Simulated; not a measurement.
# Nd4Li4Sb4, r2SCAN: a self-consistent calculation at fixed positions

Program: an electronic-structure code (development build), plane waves with its own PAW datasets. The cell is a known structure type with other elements put in, at an estimated volume. It was generated, and needn't be a real material.

## Input

Lengths are in Å, energies in eV and positions fractional. Keys for the starting density, mixing and convergence are left out.

```yaml
crystal:
  lattice:
    - [4.75764111, 4.75764111, 0.0]
    - [0.0, 4.75764111, 7.8118164]
    - [4.75764111, 0.0, 7.8118164]
  atoms:
    - { symbol: Nd, position: [0.0, 0.0, 0.0], spin: 3.0 }
    - { symbol: Nd, position: [0.5, 0.5, 0.5], spin: 3.0 }
    - { symbol: Nd, position: [0.0, 0.5, 0.5], spin: 3.0 }
    - { symbol: Nd, position: [0.5, 0.0, 0.0], spin: 3.0 }
    - { symbol: Li, position: [0.430805, 0.569195, 0.069195], spin: 0.0 }
    - { symbol: Li, position: [0.930805, 0.069195, 0.569195], spin: 0.0 }
    - { symbol: Li, position: [0.069195, 0.430805, 0.930805], spin: 0.0 }
    - { symbol: Li, position: [0.569195, 0.930805, 0.430805], spin: 0.0 }
    - { symbol: Sb, position: [0.137855, 0.862145, 0.362145], spin: 0.0 }
    - { symbol: Sb, position: [0.637855, 0.362145, 0.862145], spin: 0.0 }
    - { symbol: Sb, position: [0.362145, 0.137855, 0.637855], spin: 0.0 }
    - { symbol: Sb, position: [0.862145, 0.637855, 0.137855], spin: 0.0 }
kpoints:
  mp_grid: { grid: [3, 3, 3], shift: [0.0, 0.5, 0.5] }
magnetization:
  spin_polarized: true
scf:
  occupations: { method: gaussian, width: 0.1484 }
hamiltonian:
  pseudopotentials: { kind: paw }
  xc: r2scan
basis:
  ecutwfc: 500
```

## Result

- Free energy: -56204.2474 eV per cell, -4683.6873 eV per atom (its zero depends on the PAW datasets)
- Energy extrapolated to zero smearing: -56204.2303 eV per cell
- Valence electrons: 128
- k-points at the start of the run: 6
- Spin: collinear
- Total spin moment of the cell: about 16.0 μB

Electrons near each atom are the smooth valence density's integral over a sphere (radii in Å: Nd 1.40, Li 1.40, Sb 1.40). The spheres may overlap, only waves up to 11 Å⁻¹ are summed, and the values aren't ionic charges. The spin moments are the program's own, from other spheres that don't overlap.

| Atom | Electrons | Spin moment, μB |
|---|---|---|
| Nd 1 | 11.73 | 3.41 |
| Nd 2 | 11.73 | 3.41 |
| Nd 3 | 11.73 | 3.41 |
| Nd 4 | 11.73 | 3.41 |
| Li 5 | 2.27 | 0.07 |
| Li 6 | 2.27 | 0.07 |
| Li 7 | 2.27 | 0.07 |
| Li 8 | 2.27 | 0.07 |
| Sb 9 | 13.37 | -0.07 |
| Sb 10 | 13.37 | -0.07 |
| Sb 11 | 13.37 | -0.07 |
| Sb 12 | 13.37 | -0.07 |

Long-wave Fourier components of the smooth valence density, as its integral over the cell times exp(-iG·r), in electrons:

| h k l | d, Å | Re | Im |
|---|---|---|---|
| 0 1 1 | 7.812 | 51.1 | 0.00 |
| 1 0 -1 | 4.063 | 0.00 | 37.4 |
| 1 1 2 | 4.063 | 0.00 | 37.4 |
| 1 2 1 | 4.063 | 0.00 | -37.4 |
| 1 -1 0 | 4.063 | 0.00 | -37.4 |
| 0 2 2 | 3.906 | -8.04 | 0.00 |
| 0 1 -1 | 3.364 | -16.8 | 0.00 |
| 2 1 1 | 3.364 | -16.8 | 0.00 |
| 0 0 2 | 3.090 | 25.7 | 0.00 |
| 0 2 0 | 3.090 | 25.7 | 0.00 |
| 2 0 0 | 3.090 | 25.7 | 0.00 |
| 2 2 2 | 3.090 | 25.7 | 0.00 |
| 1 2 3 | 3.019 | 0.00 | 18.5 |
| 1 3 2 | 3.019 | 0.00 | -18.5 |

This state isn't known to be the ground state. An open f shell has many self-consistent states, and a run often ends in a higher one.
